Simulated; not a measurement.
# Ge, r2SCAN: a self-consistent calculation at fixed positions

Program: an electronic-structure code (development build), plane waves with its own PAW datasets. The system is an isolated atom, molecule or cluster in a periodic box.

## Input

Lengths are in Å, energies in eV and positions fractional. Keys for the starting density, mixing and convergence are left out.

```yaml
crystal:
  lattice:
    - [9.306692, 0.0, 0.0]
    - [0.0, 10.16512, 0.0]
    - [0.0, 0.0, 11.577595]
  atoms:
    - { symbol: Ge, position: [0.253224, 0.570231, 0.612722] }
kpoints:
  mp_grid: { grid: [1, 1, 1], shift: [0.0, 0.0, 0.0] }
magnetization:
  spin_polarized: false
scf:
  occupations: { method: fermi_dirac }
  lower_state_search: "off"
hamiltonian:
  pseudopotentials: { kind: paw }
  xc: r2scan
basis:
  ecutwfc: 500
```

## Result

- Free energy: -4298.1807 eV per cell, -4298.1807 eV per atom (its zero depends on the PAW datasets)
- Energy extrapolated to zero smearing: -4297.9897 eV per cell
- Valence electrons: 14
- k-points at the start of the run: 1
- Spin: not polarised

Electrons near each atom are the smooth valence density's integral over a sphere (radii in Å: Ge 1.40). The spheres may overlap, only waves up to 11 Å⁻¹ are summed, and the values aren't ionic charges.

| Atom | Electrons |
|---|---|
| Ge 1 | 12.31 |

Long-wave Fourier components of the smooth valence density, as its integral over the cell times exp(-iG·r), in electrons:

| h k l | d, Å | Re | Im |
|---|---|---|---|
| 0 0 1 | 11.578 | -10.3 | 8.79 |
| 0 1 0 | 10.165 | -12.1 | 5.71 |
| 1 0 0 | 9.307 | -0.27 | -13.3 |
| 0 1 1 | 7.639 | 5.29 | -11.8 |
| 0 1 -1 | 7.639 | 12.5 | 3.41 |
| 1 0 1 | 7.254 | 8.55 | 9.58 |
| 1 0 -1 | 7.254 | -8.16 | 9.92 |
| 1 1 0 | 6.864 | 5.67 | 11.4 |
| 1 -1 0 | 6.864 | -5.20 | 11.6 |
| 1 1 1 | 5.904 | -11.4 | -4.82 |
| 1 1 -1 | 5.904 | 3.02 | -12.0 |
| 1 -1 1 | 5.904 | -3.50 | -11.8 |
| 1 -1 -1 | 5.904 | 11.2 | -5.28 |
| 0 0 2 | 5.789 | 1.89 | -12.1 |

This state isn't known to be the ground state.
